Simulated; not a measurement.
# S8Cu4La4, PBE +U: a self-consistent calculation at fixed positions

Program: an electronic-structure code (development build), plane waves with its own PAW datasets. The cell is a slab in vacuum. It was generated, and needn't be a real material.

## Input

Lengths are in Å, energies in eV and positions fractional. Keys for the starting density, mixing and convergence are left out.

```yaml
crystal:
  lattice:
    - [6.706828, 0.0, 0.0]
    - [0.057337, 7.402099, 0.0]
    - [0.0, 0.0, 23.48916647]
  atoms:
    - { symbol: S, position: [0.635466, 0.220613, 0.42242753] }
    - { symbol: S, position: [0.534461, 0.731639, 0.57214213] }
    - { symbol: S, position: [0.459501, 0.772158, 0.42313564] }
    - { symbol: S, position: [0.712745, 0.272695, 0.56992997] }
    - { symbol: S, position: [0.150242, 0.390554, 0.48423738] }
    - { symbol: S, position: [0.99353, 0.888348, 0.50722196] }
    - { symbol: S, position: [0.921285, 0.618139, 0.36186895] }
    - { symbol: S, position: [0.238687, 0.124603, 0.63813105] }
    - { symbol: Cu, position: [0.959349, 0.159156, 0.44279979], spin: 1.0 }
    - { symbol: Cu, position: [0.203182, 0.661604, 0.55190973], spin: 1.0 }
    - { symbol: Cu, position: [0.125942, 0.846133, 0.40149078], spin: 1.0 }
    - { symbol: Cu, position: [0.030188, 0.33733, 0.58967252], spin: 1.0 }
    - { symbol: La, position: [0.395684, 0.056562, 0.51462549] }
    - { symbol: La, position: [0.763997, 0.565293, 0.4830275] }
    - { symbol: La, position: [0.8435, 0.945049, 0.62846393] }
    - { symbol: La, position: [0.31315, 0.443346, 0.36262975] }
kpoints:
  mp_grid: { grid: [3, 3, 1], shift: [0.0, 0.5, 0.0] }
magnetization:
  spin_polarized: true
scf:
  occupations: { method: fermi_dirac }
hamiltonian:
  pseudopotentials: { kind: paw }
  xc: pbe
  hubbard: { projectors: atomic, sites: [{ species: Cu, l: d, u_eff: 3.05 }] }
efield:
  axis: 3
  dipole_correction: true
basis:
  ecutwfc: 420
```

## Result

- Free energy: -58732.8188 eV per cell, -3670.8012 eV per atom (its zero depends on the PAW datasets)
- Energy extrapolated to zero smearing: -58732.8030 eV per cell
- Valence electrons: 168
- k-points at the start of the run: 5
- Spin: collinear, with every site's spin moment under 0.01 μB

Electrons near each atom are the smooth valence density's integral over a sphere (radii in Å: S 1.32, Cu 1.40, La 1.40). The spheres may overlap, only waves up to 11 Å⁻¹ are summed, and the values aren't ionic charges.

| Atom | Electrons |
|---|---|
| S 1 | 5.31 |
| S 2 | 5.35 |
| S 3 | 5.29 |
| S 4 | 5.34 |
| S 5 | 5.34 |
| S 6 | 5.34 |
| S 7 | 5.22 |
| S 8 | 5.20 |
| Cu 9 | 18.48 |
| Cu 10 | 18.36 |
| Cu 11 | 18.37 |
| Cu 12 | 18.46 |
| La 13 | 8.12 |
| La 14 | 8.15 |
| La 15 | 8.10 |
| La 16 | 8.09 |

Long-wave Fourier components of the smooth valence density, as its integral over the cell times exp(-iG·r), in electrons:

| h k l | d, Å | Re | Im |
|---|---|---|---|
| 0 0 1 | 23.489 | -144 | -2.75 |
| 0 0 2 | 11.745 | 84.0 | 3.10 |
| 0 0 3 | 7.830 | -19.2 | -0.61 |
| 0 1 0 | 7.402 | 1.45 | -0.08 |
| 0 1 1 | 7.060 | 7.08 | 1.34 |
| 0 1 -1 | 7.060 | -9.47 | -1.10 |
| 1 0 0 | 6.707 | 46.3 | -24.0 |
| 1 0 1 | 6.449 | -42.7 | 20.2 |
| 1 0 -1 | 6.449 | -35.8 | 19.4 |
| 0 1 2 | 6.262 | -10.1 | 5.19 |
| 0 1 -2 | 6.262 | 10.6 | -5.56 |
| 0 0 4 | 5.872 | -24.8 | -3.05 |
| 1 0 2 | 5.824 | 24.2 | -9.39 |
| 1 0 -2 | 5.824 | 18.8 | -10.1 |

This state isn't known to be the ground state.
